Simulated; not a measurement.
# Pt4In2La4, r2SCAN: a self-consistent calculation at fixed positions

Program: an electronic-structure code (development build), plane waves with its own PAW datasets. The cell is a known structure type with other elements put in, at an estimated volume, with no exact symmetry. It was generated, and needn't be a real material.

## Input

Lengths are in Å, energies in eV and positions fractional. Keys for the starting density, mixing and convergence are left out.

```yaml
crystal:
  lattice:
    - [4.99471303, 2.97535408, -0.06423416]
    - [5.10756564, -3.1688047, 0.08799429]
    - [1.84251921, 0.16981951, -7.92096658]
  atoms:
    - { symbol: Pt, position: [0.348427, 0.968355, 0.037617] }
    - { symbol: Pt, position: [0.997536, 0.741072, 0.514907] }
    - { symbol: Pt, position: [0.726959, 0.932578, 0.03423] }
    - { symbol: Pt, position: [0.01642, 0.243147, 0.524393] }
    - { symbol: In, position: [0.20818, 0.855652, 0.753195] }
    - { symbol: In, position: [0.848713, 0.146982, 0.220022] }
    - { symbol: La, position: [0.527657, 0.215541, 0.691164] }
    - { symbol: La, position: [0.784618, 0.515678, 0.877541] }
    - { symbol: La, position: [0.501713, 0.744443, 0.347235] }
    - { symbol: La, position: [0.161497, 0.530617, 0.158567] }
kpoints:
  mp_grid: { grid: [4, 4, 3], shift: [0.5, 0.0, 0.0] }
magnetization:
  spin_polarized: false
scf:
  occupations: { method: fermi_dirac, width: 0.1419 }
  lower_state_search: "off"
hamiltonian:
  pseudopotentials: { kind: paw }
  xc: r2scan
basis:
  ecutwfc: 500
```

## Result

- Free energy: -86436.1089 eV per cell, -8643.6109 eV per atom (its zero depends on the PAW datasets)
- Energy extrapolated to zero smearing: -86435.8930 eV per cell
- Valence electrons: 142
- k-points at the start of the run: 24
- Spin: not polarised

Electrons near each atom are the smooth valence density's integral over a sphere (radii in Å: Pt 1.40, In 1.40, La 1.40). The spheres may overlap, only waves up to 11 Å⁻¹ are summed, and the values aren't ionic charges.

| Atom | Electrons |
|---|---|
| Pt 1 | 17.67 |
| Pt 2 | 16.95 |
| Pt 3 | 17.77 |
| Pt 4 | 16.96 |
| In 5 | 11.60 |
| In 6 | 11.67 |
| La 7 | 8.21 |
| La 8 | 8.29 |
| La 9 | 8.30 |
| La 10 | 8.28 |

Long-wave Fourier components of the smooth valence density, as its integral over the cell times exp(-iG·r), in electrons:

| h k l | d, Å | Re | Im |
|---|---|---|---|
| 0 0 1 | 7.918 | 4.86 | -3.46 |
| 0 1 0 | 5.321 | 27.9 | 11.7 |
| 1 0 0 | 5.097 | 18.9 | 2.04 |
| 1 1 0 | 4.918 | -0.93 | -5.03 |
| 1 1 1 | 4.678 | -9.72 | 1.55 |
| 1 0 1 | 4.634 | -20.6 | 6.41 |
| 0 1 1 | 4.586 | 18.4 | 3.44 |
| 0 1 -1 | 4.265 | 19.8 | 10.0 |
| 1 0 -1 | 4.006 | -35.0 | 5.50 |
| 0 0 2 | 3.959 | 23.5 | -19.3 |
| 1 1 -1 | 3.810 | -13.2 | -2.85 |
| 1 1 2 | 3.493 | -12.2 | 1.85 |
| 1 0 2 | 3.399 | 8.17 | -2.30 |
| 0 1 2 | 3.302 | 3.30 | -4.77 |

This state isn't known to be the ground state.
